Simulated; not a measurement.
# C2Cl2O4Pb2LiI, r2SCAN: a self-consistent calculation at fixed positions

Program: an electronic-structure code (development build), plane waves with its own PAW datasets. The cell is a stack of two films. It was generated, and needn't be a real material.

## Input

Lengths are in Å, energies in eV and positions fractional. Keys for the starting density, mixing and convergence are left out.

```yaml
crystal:
  lattice:
    - [4.19591, -0.044746, 0.041291]
    - [-0.020182, 4.148271, 0.134375]
    - [0.125122, 0.406469, 12.39536]
  atoms:
    - { symbol: C, position: [0.075936, 0.10115, 0.241737] }
    - { symbol: C, position: [0.801744, 0.359882, 0.246586] }
    - { symbol: Cl, position: [0.772609, 0.069046, 0.520726] }
    - { symbol: Cl, position: [0.224277, 0.537861, 0.697902] }
    - { symbol: O, position: [0.23026, 0.090349, 0.313864] }
    - { symbol: O, position: [0.106837, 0.938756, 0.164412] }
    - { symbol: O, position: [0.615567, 0.378607, 0.161736] }
    - { symbol: O, position: [0.765992, 0.529686, 0.327602] }
    - { symbol: Pb, position: [0.228895, 0.541904, 0.440144] }
    - { symbol: Pb, position: [0.620761, 0.917952, 0.037765] }
    - { symbol: Li, position: [0.507372, 0.037808, 0.872548] }
    - { symbol: I, position: [0.978054, 0.546771, 0.864082] }
kpoints:
  mp_grid: { grid: [4, 4, 2], shift: [0.5, 0.5, 0.0] }
magnetization:
  spin_polarized: false
scf:
  occupations: { method: fermi_dirac }
  lower_state_search: "off"
hamiltonian:
  pseudopotentials: { kind: paw }
  xc: r2scan
basis:
  ecutwfc: 500
```

## Result

- Free energy: -36517.9745 eV per cell, -3043.1645 eV per atom (its zero depends on the PAW datasets)
- Energy extrapolated to zero smearing: -36517.9704 eV per cell
- Valence electrons: 94
- k-points at the start of the run: 16
- Spin: not polarised

Electrons near each atom are the smooth valence density's integral over a sphere (radii in Å: C 1.06, Cl 1.28, O 0.95, Pb 1.40, Li 1.40, I 1.40). The spheres may overlap, only waves up to 11 Å⁻¹ are summed, and the values aren't ionic charges.

| Atom | Electrons |
|---|---|
| C 1 | 6.49 |
| C 2 | 5.25 |
| Cl 3 | 6.21 |
| Cl 4 | 6.35 |
| O 5 | 6.26 |
| O 6 | 6.06 |
| O 7 | 5.88 |
| O 8 | 5.96 |
| Pb 9 | 11.77 |
| Pb 10 | 11.90 |
| Li 11 | 2.96 |
| I 12 | 15.23 |

Long-wave Fourier components of the smooth valence density, as its integral over the cell times exp(-iG·r), in electrons:

| h k l | d, Å | Re | Im |
|---|---|---|---|
| 0 0 1 | 12.374 | 5.71 | -14.7 |
| 0 0 2 | 6.187 | -0.98 | 12.6 |
| 1 0 0 | 4.195 | 10.9 | 0.66 |
| 0 1 0 | 4.141 | -10.4 | 2.23 |
| 0 0 3 | 4.125 | -10.1 | -0.18 |
| 0 1 1 | 4.007 | 0.40 | -5.33 |
| 1 0 1 | 3.998 | -0.60 | 17.9 |
| 1 0 -1 | 3.948 | -4.18 | 7.44 |
| 0 1 -1 | 3.852 | 15.9 | 16.0 |
| 0 1 2 | 3.550 | 5.18 | -10.8 |
| 1 0 2 | 3.506 | -5.04 | 18.5 |
| 1 0 -2 | 3.439 | -14.7 | -6.81 |
| 0 1 -2 | 3.342 | 10.3 | 25.1 |
| 0 0 4 | 3.093 | -5.51 | -0.12 |

This state isn't known to be the ground state.
